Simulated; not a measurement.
# Y2PdO3, PBEsol with spin-orbit coupling: a self-consistent calculation at fixed positions

Program: an electronic-structure code (development build), plane waves with its own PAW datasets. The cell is a known structure type with other elements put in, then strained and with its atoms displaced. It was generated, and needn't be a real material.

## Input

Lengths are in Å, energies in eV and positions fractional. Keys for the starting density, mixing and convergence are left out.

```yaml
crystal:
  lattice:
    - [-0.015203, 3.504969, -0.013578]
    - [3.920399, -0.017031, -0.00832]
    - [1.966052, 1.768565, -6.30049]
  atoms:
    - { symbol: "Y", position: [0.349596, 0.354051, 0.301545] }
    - { symbol: "Y", position: [0.659772, 0.651364, 0.706771] }
    - { symbol: Pd, position: [0.98243, 0.952222, 0.996377], spin: 1, spin_axis: [0.28773, 0.25883, -0.92207] }
    - { symbol: O, position: [0.018363, 0.49867, 0.009166] }
    - { symbol: O, position: [0.151362, 0.162552, 0.671165] }
    - { symbol: O, position: [0.839854, 0.813722, 0.32704] }
kpoints:
  mp_grid: { grid: [5, 5, 3], shift: [0.0, 0.0, 0.5] }
magnetization:
  noncollinear: true
  spin_orbit: true
scf:
  occupations: { method: fermi_dirac }
hamiltonian:
  pseudopotentials: { kind: paw_fr }
  xc: pbesol
basis:
  ecutwfc: 420
```

## Result

- Free energy: -16187.1798 eV per cell, -2697.8633 eV per atom (its zero depends on the PAW datasets)
- Energy extrapolated to zero smearing: -16187.1424 eV per cell
- Valence electrons: 58
- k-points at the start of the run: 75
- Spin: spinor wavefunctions, with every site's spin moment under 0.01 μB

Electrons near each atom are the smooth valence density's integral over a sphere (radii in Å: Y 1.40, Pd 1.40, O 0.95). The spheres may overlap, only waves up to 11 Å⁻¹ are summed, and the values aren't ionic charges.

| Atom | Electrons |
|---|---|
| Y 1 | 8.84 |
| Y 2 | 8.83 |
| Pd 3 | 18.09 |
| O 4 | 5.79 |
| O 5 | 5.61 |
| O 6 | 5.59 |

Long-wave Fourier components of the smooth valence density, as its integral over the cell times exp(-iG·r), in electrons:

| h k l | d, Å | Re | Im |
|---|---|---|---|
| 0 0 1 | 6.289 | 11.3 | 0.14 |
| 0 1 1 | 3.747 | 5.77 | 5.30 |
| 0 1 0 | 3.738 | 4.71 | 4.41 |
| 1 0 1 | 3.383 | 14.2 | 1.44 |
| 1 0 0 | 3.369 | 15.9 | 1.20 |
| 0 0 2 | 3.145 | 2.46 | 0.45 |
| 0 1 2 | 2.870 | 7.08 | 2.88 |
| 0 1 -1 | 2.857 | 7.24 | 2.24 |
| 1 0 2 | 2.700 | 14.7 | -0.33 |
| 1 0 -1 | 2.679 | 15.0 | 0.49 |
| 1 -1 0 | 2.624 | 23.0 | -1.87 |
| 1 1 1 | 2.602 | 22.0 | 5.16 |
| 1 -1 1 | 2.424 | -0.70 | -0.61 |
| 1 -1 -1 | 2.419 | 0.09 | -1.61 |

This state isn't known to be the ground state.
